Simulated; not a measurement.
# S4Zn2, PBE with spin-orbit coupling: a self-consistent calculation at fixed positions

Program: an electronic-structure code (development build), plane waves with its own PAW datasets. The cell is a known structure type with other elements put in, at an estimated volume, with no exact symmetry. It was generated, and needn't be a real material.

## Input

Lengths are in Å, energies in eV and positions fractional. Keys for the starting density, mixing and convergence are left out.

```yaml
crystal:
  lattice:
    - [3.57169442, -0.02043716, 0.035107]
    - [-0.02043716, 3.6034985, -0.0061188]
    - [0.07162596, -0.01248262, 7.44488588]
  atoms:
    - { symbol: S, position: [0.997103, 0.957275, 0.99389] }
    - { symbol: S, position: [0.486517, 0.479561, 0.999145] }
    - { symbol: S, position: [0.474962, 0.976152, 0.639243] }
    - { symbol: S, position: [0.037265, 0.477928, 0.384643] }
    - { symbol: Zn, position: [0.503969, 0.046717, 0.262726] }
    - { symbol: Zn, position: [0.995126, 0.506862, 0.723318] }
kpoints:
  mp_grid: { grid: [5, 5, 3], shift: [0.0, 0.0, 0.0] }
magnetization:
  noncollinear: true
  spin_orbit: true
scf:
  occupations: { method: methfessel_paxton, width: 0.0567 }
hamiltonian:
  pseudopotentials: { kind: paw_fr }
  xc: pbe
basis:
  ecutwfc: 420
```

## Result

- Free energy: -10244.5578 eV per cell, -1707.4263 eV per atom (its zero depends on the PAW datasets)
- Energy extrapolated to zero smearing: -10244.5579 eV per cell
- Valence electrons: 48
- k-points at the start of the run: 38
- Spin: spinor wavefunctions, with every site's spin moment under 0.01 μB

Electrons near each atom are the smooth valence density's integral over a sphere (radii in Å: S 1.32, Zn 1.40). The spheres may overlap, only waves up to 11 Å⁻¹ are summed, and the values aren't ionic charges.

| Atom | Electrons |
|---|---|
| S 1 | 5.25 |
| S 2 | 5.25 |
| S 3 | 5.21 |
| S 4 | 5.22 |
| Zn 5 | 11.09 |
| Zn 6 | 11.17 |

Long-wave Fourier components of the smooth valence density, as the integral over the cell of the density times exp(-iG·r), in electrons:

| h k l | d, Å | Re | Im |
|---|---|---|---|
| 0 0 1 | 7.444 | 0.29 | 0.66 |
| 0 0 2 | 3.722 | -11.4 | -1.26 |
| 0 1 0 | 3.603 | -0.49 | -1.79 |
| 1 0 0 | 3.571 | -0.04 | -1.02 |
| 0 1 -1 | 3.247 | 4.61 | 13.2 |
| 1 0 1 | 3.244 | -1.20 | 13.8 |
| 0 1 1 | 3.239 | -2.54 | -12.1 |
| 1 0 -1 | 3.196 | -0.89 | -12.6 |
| 1 0 2 | 2.602 | 1.12 | -0.33 |
| 0 1 -2 | 2.593 | -1.63 | 2.02 |
| 0 1 2 | 2.585 | 0.35 | 2.10 |
| 1 0 -2 | 2.552 | 0.68 | -0.49 |
| 1 -1 0 | 2.551 | -14.8 | -2.53 |
| 1 1 0 | 2.522 | -14.6 | 3.06 |

This state isn't known to be the ground state.
